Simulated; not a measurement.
# Re4N8, a composed functional +U: a self-consistent calculation at fixed positions

Program: an electronic-structure code (development build), plane waves with its own PAW datasets. The cell is strained, with displaced atoms. It was generated, and needn't be a real material.

## Input

Lengths are in Å, energies in eV and positions fractional. Keys for the starting density, mixing and convergence are left out.

```yaml
crystal:
  lattice:
    - [3.67432, -0.031512, 0.091888]
    - [-0.055689, 6.646132, -0.094959]
    - [-1.719589, -0.052494, 4.497962]
  atoms:
    - { symbol: Re, position: [0.320425, 0.325887, 0.189655] }
    - { symbol: Re, position: [0.657408, 0.8366, 0.302966] }
    - { symbol: Re, position: [0.609629, 0.661914, 0.792666] }
    - { symbol: Re, position: [0.332217, 0.159655, 0.701055] }
    - { symbol: "N", position: [0.202791, 0.020295, 0.039237] }
    - { symbol: "N", position: [0.808738, 0.548833, 0.461152] }
    - { symbol: "N", position: [0.821294, 0.968853, 0.958537] }
    - { symbol: "N", position: [0.212418, 0.449771, 0.522336] }
    - { symbol: "N", position: [0.22936, 0.6322, 0.018701] }
    - { symbol: "N", position: [0.719148, 0.135769, 0.46339] }
    - { symbol: "N", position: [0.783741, 0.370202, 0.991656] }
    - { symbol: "N", position: [0.265825, 0.857415, 0.532337] }
kpoints:
  mp_grid: { grid: [5, 3, 4], shift: [0.0, 0.0, 0.0] }
magnetization:
  spin_polarized: false
scf:
  occupations: { method: fermi_dirac }
  lower_state_search: "off"
hamiltonian:
  pseudopotentials: { kind: paw }
  xc: { exchange: b88, correlation: pbe }
  hubbard:
    projectors: all-electron-ortho-atomic
    sites: [{ species: Re, l: d, u_eff: 1.19 }]
basis:
  ecutwfc: 420
```

## Result

- Free energy: -46693.1227 eV per cell, -3891.0936 eV per atom (its zero depends on the PAW datasets)
- Energy extrapolated to zero smearing: -46693.1090 eV per cell
- Valence electrons: 100
- k-points at the start of the run: 31
- Spin: not polarised

Electrons near each atom are the smooth valence density's integral over a sphere (radii in Å: Re 1.40, N 1.02). The spheres may overlap, only waves up to 11 Å⁻¹ are summed, and the values aren't ionic charges.

| Atom | Electrons |
|---|---|
| Re 1 | 14.38 |
| Re 2 | 14.15 |
| Re 3 | 14.23 |
| Re 4 | 14.08 |
| N 5 | 5.36 |
| N 6 | 4.97 |
| N 7 | 5.26 |
| N 8 | 5.13 |
| N 9 | 4.93 |
| N 10 | 5.00 |
| N 11 | 4.99 |
| N 12 | 5.07 |

Eigenvalues of the Hubbard occupation matrices (for one spin):

- Re 1 5d: 0.44 0.46 0.47 0.62 0.65
- Re 2 5d: 0.43 0.45 0.45 0.62 0.69
- Re 3 5d: 0.44 0.45 0.46 0.63 0.67
- Re 4 5d: 0.43 0.44 0.45 0.62 0.72

Long-wave Fourier components of the smooth valence density, as the integral over the cell of the density times exp(-iG·r), in electrons:

| h k l | d, Å | Re | Im |
|---|---|---|---|
| 0 1 0 | 6.643 | 0.86 | 0.11 |
| 0 0 1 | 4.538 | 0.12 | -0.27 |
| 0 1 -1 | 3.798 | -1.14 | -0.99 |
| 0 1 1 | 3.698 | -3.02 | -1.11 |
| 1 0 0 | 3.464 | -16.0 | -3.24 |
| 1 0 -1 | 3.345 | 0.31 | 1.12 |
| 0 2 0 | 3.322 | -6.66 | -0.44 |
| 1 -1 0 | 3.105 | 15.8 | 2.83 |
| 1 1 0 | 3.039 | -16.5 | -2.09 |
| 1 -1 -1 | 2.992 | -4.06 | -0.20 |
| 1 1 -1 | 2.983 | -5.08 | -3.96 |
| 0 2 -1 | 2.718 | -20.2 | -0.04 |
| 0 2 1 | 2.644 | 21.3 | 1.41 |
| 1 -2 0 | 2.429 | 9.69 | -1.05 |

This state isn't known to be the ground state.
